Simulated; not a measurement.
# SrP, a composed functional: a self-consistent calculation at fixed positions

Program: an electronic-structure code (development build), plane waves with its own PAW datasets. The cell is a known structure type with other elements put in, then strained and with its atoms displaced. It was generated, and needn't be a real material.

## Input

Lengths are in Å, energies in eV and positions fractional. Keys for the starting density, mixing and convergence are left out.

```yaml
crystal:
  lattice:
    - [0.15958, 3.245071, 3.32585]
    - [3.465559, 0.04751, 3.43792]
    - [3.307473, 3.199056, 0.205595]
  atoms:
    - { symbol: Sr, position: [0.024715, 0.025304, 0.944314] }
    - { symbol: P, position: [0.491267, 0.519594, 0.479667] }
kpoints:
  mp_grid: { grid: [5, 5, 5], shift: [0.5, 0.0, 0.0] }
magnetization:
  spin_polarized: false
scf:
  occupations: { method: fermi_dirac }
  lower_state_search: "off"
hamiltonian:
  pseudopotentials: { kind: paw }
  xc: { exchange: r2scan, correlation: pbe }
basis:
  ecutwfc: 500
```

## Result

- Free energy: -4315.3932 eV per cell, -2157.6966 eV per atom (its zero depends on the PAW datasets)
- Energy extrapolated to zero smearing: -4315.3389 eV per cell
- Valence electrons: 15
- k-points at the start of the run: 63
- Spin: not polarised

Electrons near each atom are the smooth valence density's integral over a sphere (radii in Å: Sr 1.40, P 1.39). The spheres may overlap, only waves up to 11 Å⁻¹ are summed, and the values aren't ionic charges.

| Atom | Electrons |
|---|---|
| Sr 1 | 7.95 |
| P 2 | 4.21 |

Long-wave Fourier components of the smooth valence density, as its integral over the cell times exp(-iG·r), in electrons:

| h k l | d, Å | Re | Im |
|---|---|---|---|
| 1 1 1 | 3.918 | 3.13 | 0.04 |
| 0 1 0 | 3.842 | 3.05 | -0.59 |
| 1 0 0 | 3.678 | 2.97 | -1.03 |
| 0 0 1 | 3.608 | 2.69 | 1.59 |
| 0 1 1 | 3.295 | 7.19 | 0.97 |
| 1 1 0 | 3.267 | 6.95 | -1.70 |
| 1 0 1 | 3.197 | 6.82 | 1.32 |
| 1 2 1 | 2.440 | 4.26 | -0.48 |
| 2 1 1 | 2.319 | 3.82 | -0.30 |
| 1 -1 0 | 2.296 | 3.78 | 0.13 |
| 1 1 2 | 2.293 | 3.54 | 1.30 |
| 0 1 -1 | 2.253 | 3.24 | -1.62 |
| 1 0 -1 | 2.216 | 3.21 | -1.46 |
| 1 2 2 | 2.039 | 2.19 | 0.54 |

This state isn't known to be the ground state.
